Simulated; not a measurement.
# EuGeSe4Li2, r2SCAN: a self-consistent calculation at fixed positions

Program: an electronic-structure code (development build), plane waves with its own PAW datasets. The cell is a known structure type with other elements put in, at an estimated volume. It was generated, and needn't be a real material.

## Input

Lengths are in Å, energies in eV and positions fractional. Keys for the starting density, mixing and convergence are left out.

```yaml
crystal:
  lattice:
    - [-3.37452164, 3.37452164, 3.96814498]
    - [3.37452164, -3.37452164, 3.96814498]
    - [3.37452164, 3.37452164, -3.96814498]
  atoms:
    - { symbol: Eu, position: [0.0, 0.0, 0.0] }
    - { symbol: Ge, position: [0.5, 0.5, 0.0] }
    - { symbol: Se, position: [0.46722, 0.46722, 0.60724] }
    - { symbol: Se, position: [0.53278, 0.14002, 0.0] }
    - { symbol: Se, position: [0.85998, 0.85998, 0.39276] }
    - { symbol: Se, position: [0.14002, 0.53278, 0.0] }
    - { symbol: Li, position: [0.75, 0.25, 0.5] }
    - { symbol: Li, position: [0.25, 0.75, 0.5] }
kpoints:
  mp_grid: { grid: [4, 4, 4], shift: [0.0, 0.0, 0.0] }
magnetization:
  spin_polarized: true
scf:
  occupations: { method: fermi_dirac }
hamiltonian:
  pseudopotentials: { kind: paw }
  xc: r2scan
basis:
  ecutwfc: 500
```

## Result

- Free energy: -35415.9851 eV per cell, -4426.9981 eV per atom (its zero depends on the PAW datasets)
- Energy extrapolated to zero smearing: -35415.9754 eV per cell
- Valence electrons: 101
- k-points at the start of the run: 13
- Spin: collinear
- Total spin moment of the cell: about 7.0 μB

Electrons near each atom are the smooth valence density's integral over a sphere (radii in Å: Eu 1.40, Ge 1.40, Se 1.40, Li 1.40). The spheres may overlap, only waves up to 11 Å⁻¹ are summed, and the values aren't ionic charges. The spin moments are the program's own, from other spheres that don't overlap.

| Atom | Electrons | Spin moment, μB |
|---|---|---|
| Eu 1 | 14.76 | 6.88 |
| Ge 2 | 13.39 | 0.01 |
| Se 3 | 15.22 | -0.01 |
| Se 4 | 15.22 | -0.01 |
| Se 5 | 15.22 | -0.01 |
| Se 6 | 15.22 | -0.01 |
| Li 7 | 2.82 | 0.00 |
| Li 8 | 2.82 | 0.00 |

Long-wave Fourier components of the smooth valence density, as its integral over the cell times exp(-iG·r), in electrons:

| h k l | d, Å | Re | Im |
|---|---|---|---|
| 0 1 0 | 5.141 | -7.94 | 0.00 |
| 0 1 -1 | 5.141 | -7.94 | 0.00 |
| 1 0 0 | 5.141 | -7.94 | 0.00 |
| 1 0 -1 | 5.141 | -7.94 | 0.00 |
| 0 0 1 | 4.772 | 26.0 | 0.00 |
| 1 -1 0 | 4.772 | 26.0 | 0.00 |
| 1 1 -1 | 3.968 | -5.18 | 0.00 |
| 1 -1 1 | 3.374 | -12.0 | 0.00 |
| 1 -1 -1 | 3.374 | -12.0 | 0.00 |
| 0 2 -1 | 3.051 | 21.1 | -34.9 |
| 1 1 0 | 3.051 | 21.1 | 34.9 |
| 1 1 -2 | 3.051 | 21.1 | 34.9 |
| 2 0 -1 | 3.051 | 21.1 | -34.9 |
| 0 1 1 | 2.821 | 5.62 | -21.3 |

This state isn't known to be the ground state.
